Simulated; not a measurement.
# ZnO4C4H4, PBE: a self-consistent calculation at fixed positions

Program: an electronic-structure code (development build), plane waves with its own PAW datasets. The cell is disordered. It was generated, and needn't be a real material.

## Input

Lengths are in Å, energies in eV and positions fractional. Keys for the starting density, mixing and convergence are left out.

```yaml
crystal:
  lattice:
    - [6.342342, 0.433176, 0.296874]
    - [0.939413, 4.611152, 0.105714]
    - [-0.012181, 0.064287, 4.948467]
  atoms:
    - { symbol: Zn, position: [0.977798, 0.099435, 0.502133] }
    - { symbol: O, position: [0.332071, 0.693445, 0.96999] }
    - { symbol: O, position: [0.973948, 0.802393, 0.026263] }
    - { symbol: C, position: [0.029371, 0.275326, 0.006497] }
    - { symbol: C, position: [0.465575, 0.234425, 0.172976] }
    - { symbol: H, position: [0.674341, 0.508533, 0.642472] }
    - { symbol: H, position: [0.382627, 0.89009, 0.642174] }
    - { symbol: H, position: [0.323, 0.93607, 0.269286] }
    - { symbol: H, position: [0.595768, 0.244641, 0.519444] }
    - { symbol: C, position: [0.664014, 0.899519, 0.790537] }
    - { symbol: C, position: [0.335566, 0.272204, 0.755034] }
    - { symbol: O, position: [0.020321, 0.584094, 0.633823] }
    - { symbol: O, position: [0.346432, 0.595388, 0.451497] }
kpoints:
  mp_grid: { grid: [3, 4, 4], shift: [0.0, 0.0, 0.0] }
magnetization:
  spin_polarized: false
scf:
  occupations: { method: fermi_dirac }
  lower_state_search: "off"
hamiltonian:
  pseudopotentials: { kind: paw }
  xc: pbe
basis:
  ecutwfc: 420
```

## Result

- Free energy: -6615.6216 eV per cell, -508.8940 eV per atom (its zero depends on the PAW datasets)
- Energy extrapolated to zero smearing: -6615.4888 eV per cell
- Valence electrons: 56
- k-points at the start of the run: 26
- Spin: not polarised

Electrons near each atom are the smooth valence density's integral over a sphere (radii in Å: Zn 1.40, O 0.95, C 1.06, H 0.66). The spheres may overlap, only waves up to 11 Å⁻¹ are summed, and the values aren't ionic charges.

| Atom | Electrons |
|---|---|
| Zn 1 | 10.68 |
| O 2 | 5.21 |
| O 3 | 5.19 |
| C 4 | 2.89 |
| C 5 | 2.92 |
| H 6 | 0.43 |
| H 7 | 0.42 |
| H 8 | 0.43 |
| H 9 | 0.46 |
| C 10 | 2.93 |
| C 11 | 3.00 |
| O 12 | 5.25 |
| O 13 | 5.27 |

Long-wave Fourier components of the smooth valence density, as its integral over the cell times exp(-iG·r), in electrons:

| h k l | d, Å | Re | Im |
|---|---|---|---|
| 1 0 0 | 6.129 | 10.1 | -9.13 |
| 0 0 1 | 4.942 | -4.67 | 6.37 |
| 0 1 0 | 4.535 | 1.39 | 2.63 |
| 1 1 0 | 4.221 | 8.93 | 6.10 |
| 1 0 1 | 3.919 | -6.42 | 1.28 |
| 1 0 -1 | 3.779 | -4.29 | -3.50 |
| 0 1 1 | 3.382 | -2.82 | 5.29 |
| 0 1 -1 | 3.303 | 1.45 | 8.41 |
| 1 1 1 | 3.288 | -7.12 | -2.38 |
| 1 -1 0 | 3.256 | 2.83 | 8.20 |
| 1 1 -1 | 3.137 | -5.26 | 9.56 |
| 2 0 0 | 3.065 | 14.2 | 10.5 |
| 2 1 0 | 2.925 | 2.29 | -6.76 |
| 1 -1 1 | 2.723 | -4.50 | -8.27 |

This state isn't known to be the ground state.
